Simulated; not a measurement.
# P4I2La4, a composed functional: a self-consistent calculation at fixed positions

Program: an electronic-structure code (development build), plane waves with its own PAW datasets. The cell is a known structure type with other elements put in, then strained and with its atoms displaced. It was generated, and needn't be a real material.

## Input

Lengths are in Å, energies in eV and positions fractional. Keys for the starting density, mixing and convergence are left out.

```yaml
crystal:
  lattice:
    - [4.551962, 0.063827, -0.058822]
    - [-2.220705, 3.865949, 0.01927]
    - [-0.236872, -0.047153, 18.498937]
  atoms:
    - { symbol: P, position: [0.655598, 0.333243, 0.991826] }
    - { symbol: P, position: [0.24034, 0.607122, 0.510101] }
    - { symbol: P, position: [0.74727, 0.432457, 0.493366] }
    - { symbol: P, position: [0.348523, 0.658884, 0.992897] }
    - { symbol: I, position: [0.307005, 0.636741, 0.24859] }
    - { symbol: I, position: [0.628757, 0.256053, 0.7513] }
    - { symbol: La, position: [0.032993, 0.040592, 0.12258] }
    - { symbol: La, position: [0.936667, 0.965247, 0.621035] }
    - { symbol: La, position: [0.976846, 0.972951, 0.385214] }
    - { symbol: La, position: [0.941291, 0.950272, 0.876514] }
kpoints:
  mp_grid: { grid: [3, 3, 1], shift: [0, 0, 0] }
magnetization:
  spin_polarized: false
scf:
  occupations: { method: fermi_dirac }
hamiltonian:
  pseudopotentials: { kind: paw }
  xc:
    exchange: pbe
    correlation: pbe
    exx: { coeff: 0.448, omega: 0.131 }
basis:
  ecutwfc: 420
```

## Result

The hybrid ran on the mesh above. Its free energy and density were then corrected to a 5×5×1 mesh, by adding the change that a PBE run showed between the two meshes.

- Free energy: -43108.8195 eV per cell, -4310.8820 eV per atom (its zero depends on the PAW datasets)
- Valence electrons: 98
- k-points at the start of the run: 5
- Spin: not polarised

Electrons near each atom are the smooth valence density's integral over a sphere (radii in Å: P 1.39, I 1.40, La 1.40). The spheres may overlap, only waves up to 11 Å⁻¹ are summed, and the values aren't ionic charges.

| Atom | Electrons |
|---|---|
| P 1 | 4.28 |
| P 2 | 4.69 |
| P 3 | 4.75 |
| P 4 | 4.27 |
| I 5 | 15.12 |
| I 6 | 15.13 |
| La 7 | 8.00 |
| La 8 | 8.03 |
| La 9 | 8.05 |
| La 10 | 8.03 |

Long-wave Fourier components of the smooth valence density, as its integral over the cell times exp(-iG·r), in electrons:

| h k l | d, Å | Re | Im |
|---|---|---|---|
| 0 0 1 | 18.494 | -0.19 | 0.93 |
| 0 0 2 | 9.247 | -11.4 | 0.57 |
| 0 0 3 | 6.165 | -2.05 | 0.72 |
| 0 0 4 | 4.623 | 13.0 | 2.00 |
| 1 0 0 | 3.978 | 5.94 | 1.43 |
| 1 0 -1 | 3.909 | 19.6 | 2.94 |
| 0 1 0 | 3.897 | 5.64 | 0.07 |
| 1 -1 0 | 3.882 | 2.68 | 3.00 |
| 1 0 1 | 3.869 | -26.6 | -6.00 |
| 0 1 -1 | 3.817 | -17.3 | -9.47 |
| 1 -1 -1 | 3.814 | -17.7 | 3.05 |
| 0 1 1 | 3.809 | 19.9 | 5.33 |
| 1 -1 1 | 3.784 | 18.4 | -2.28 |
| 0 0 5 | 3.699 | 1.94 | 0.49 |

This state isn't known to be the ground state.
